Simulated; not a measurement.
# LuSb, r2SCAN: a self-consistent calculation at fixed positions

Program: an electronic-structure code (development build), plane waves with its own PAW datasets. The cell is a known structure type with other elements put in, then strained and with its atoms displaced. It was generated, and needn't be a real material.

## Input

Lengths are in Å, energies in eV and positions fractional. Keys for the starting density, mixing and convergence are left out.

```yaml
crystal:
  lattice:
    - [0.016448, 3.184652, 3.226841]
    - [3.110199, 0.047543, 3.195746]
    - [3.137586, 3.180944, 0.020155]
  atoms:
    - { symbol: Lu, position: [0.062427, 0.968801, 0.879733] }
    - { symbol: Sb, position: [0.534831, 0.45804, 0.521094] }
kpoints:
  mp_grid: { grid: [5, 5, 5], shift: [0.0, 0.5, 0.0] }
magnetization:
  spin_polarized: false
scf:
  occupations: { method: fermi_dirac }
  lower_state_search: "off"
hamiltonian:
  pseudopotentials: { kind: paw }
  xc: r2scan
basis:
  ecutwfc: 500
```

## Result

- Free energy: -21244.5558 eV per cell, -10622.2779 eV per atom (its zero depends on the PAW datasets)
- Energy extrapolated to zero smearing: -21244.5556 eV per cell
- Valence electrons: 40
- k-points at the start of the run: 63
- Spin: not polarised

Electrons near each atom are the smooth valence density's integral over a sphere (radii in Å: Lu 1.40, Sb 1.40). The spheres may overlap, only waves up to 11 Å⁻¹ are summed, and the values aren't ionic charges.

| Atom | Electrons |
|---|---|
| Lu 1 | 22.78 |
| Sb 2 | 13.36 |

Long-wave Fourier components of the smooth valence density, as its integral over the cell times exp(-iG·r), in electrons:

| h k l | d, Å | Re | Im |
|---|---|---|---|
| 1 1 1 | 3.679 | 5.66 | 11.0 |
| 1 0 0 | 3.653 | 7.31 | -4.98 |
| 0 0 1 | 3.648 | 3.44 | 14.4 |
| 0 1 0 | 3.606 | 8.49 | 0.97 |
| 1 1 0 | 3.201 | 26.9 | -3.04 |
| 1 0 1 | 3.159 | 25.2 | 3.05 |
| 0 1 1 | 3.115 | 19.2 | 15.4 |
| 2 1 1 | 2.267 | 20.3 | 0.33 |
| 1 0 -1 | 2.237 | 12.3 | -13.3 |
| 1 1 2 | 2.234 | 9.96 | 12.1 |
| 0 1 -1 | 2.230 | 17.9 | -4.87 |
| 1 2 1 | 2.228 | 16.6 | 10.7 |
| 1 -1 0 | 2.203 | 17.2 | -10.6 |
| 2 2 1 | 1.932 | 5.87 | 4.67 |

This state isn't known to be the ground state.
